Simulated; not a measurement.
# Cu2Ca2I4, r2SCAN: a self-consistent calculation at fixed positions

Program: an electronic-structure code (development build), plane waves with its own PAW datasets. The cell is a known structure type with other elements put in, at an estimated volume. It was generated, and needn't be a real material.

## Input

Lengths are in Å, energies in eV and positions fractional. Keys for the starting density, mixing and convergence are left out.

```yaml
crystal:
  lattice:
    - [4.93073, 0.0, 0.0]
    - [2.465365, -5.927533, 0.0]
    - [0.0, 0.0, -8.268575]
  atoms:
    - { symbol: Cu, position: [0.788, 0.424, 0.75] }
    - { symbol: Cu, position: [0.212, 0.576, 0.25] }
    - { symbol: Ca, position: [0.067, 0.866, 0.75] }
    - { symbol: Ca, position: [0.933, 0.134, 0.25] }
    - { symbol: I, position: [0.359, 0.282, 0.95] }
    - { symbol: I, position: [0.641, 0.718, 0.45] }
    - { symbol: I, position: [0.641, 0.718, 0.05] }
    - { symbol: I, position: [0.359, 0.282, 0.55] }
kpoints:
  mp_grid: { grid: [4, 3, 2], shift: [0.0, 0.5, 0.0] }
magnetization:
  spin_polarized: false
scf:
  occupations: { method: fermi_dirac }
  lower_state_search: "off"
hamiltonian:
  pseudopotentials: { kind: paw }
  xc: r2scan
basis:
  ecutwfc: 500
```

## Result

- Free energy: -47019.9414 eV per cell, -5877.4927 eV per atom (its zero depends on the PAW datasets)
- Energy extrapolated to zero smearing: -47019.8832 eV per cell
- Valence electrons: 126
- k-points at the start of the run: 14
- Spin: not polarised

Electrons near each atom are the smooth valence density's integral over a sphere (radii in Å: Cu 1.40, Ca 1.40, I 1.40). The spheres may overlap, only waves up to 11 Å⁻¹ are summed, and the values aren't ionic charges.

| Atom | Electrons |
|---|---|
| Cu 1 | 18.15 |
| Cu 2 | 18.15 |
| Ca 3 | 8.21 |
| Ca 4 | 8.21 |
| I 5 | 15.11 |
| I 6 | 15.11 |
| I 7 | 15.11 |
| I 8 | 15.11 |

Long-wave Fourier components of the smooth valence density, as its integral over the cell times exp(-iG·r), in electrons:

| h k l | d, Å | Re | Im |
|---|---|---|---|
| 0 1 0 | 5.928 | -32.3 | 0.00 |
| 0 1 1 | 4.817 | 21.1 | 0.00 |
| 0 1 -1 | 4.817 | -21.1 | 0.00 |
| 1 0 0 | 4.553 | -12.6 | 0.00 |
| 1 1 0 | 4.553 | -12.6 | 0.00 |
| 0 0 2 | 4.134 | -5.35 | 0.00 |
| 1 0 1 | 3.988 | -14.2 | 0.00 |
| 1 0 -1 | 3.988 | 14.2 | 0.00 |
| 1 1 1 | 3.988 | 14.2 | 0.00 |
| 1 1 -1 | 3.988 | -14.2 | 0.00 |
| 0 1 2 | 3.391 | 12.0 | 0.00 |
| 0 1 -2 | 3.391 | 12.0 | 0.00 |
| 1 2 0 | 3.084 | 20.5 | 0.00 |
| 1 -1 0 | 3.084 | 20.6 | 0.00 |

This state isn't known to be the ground state.
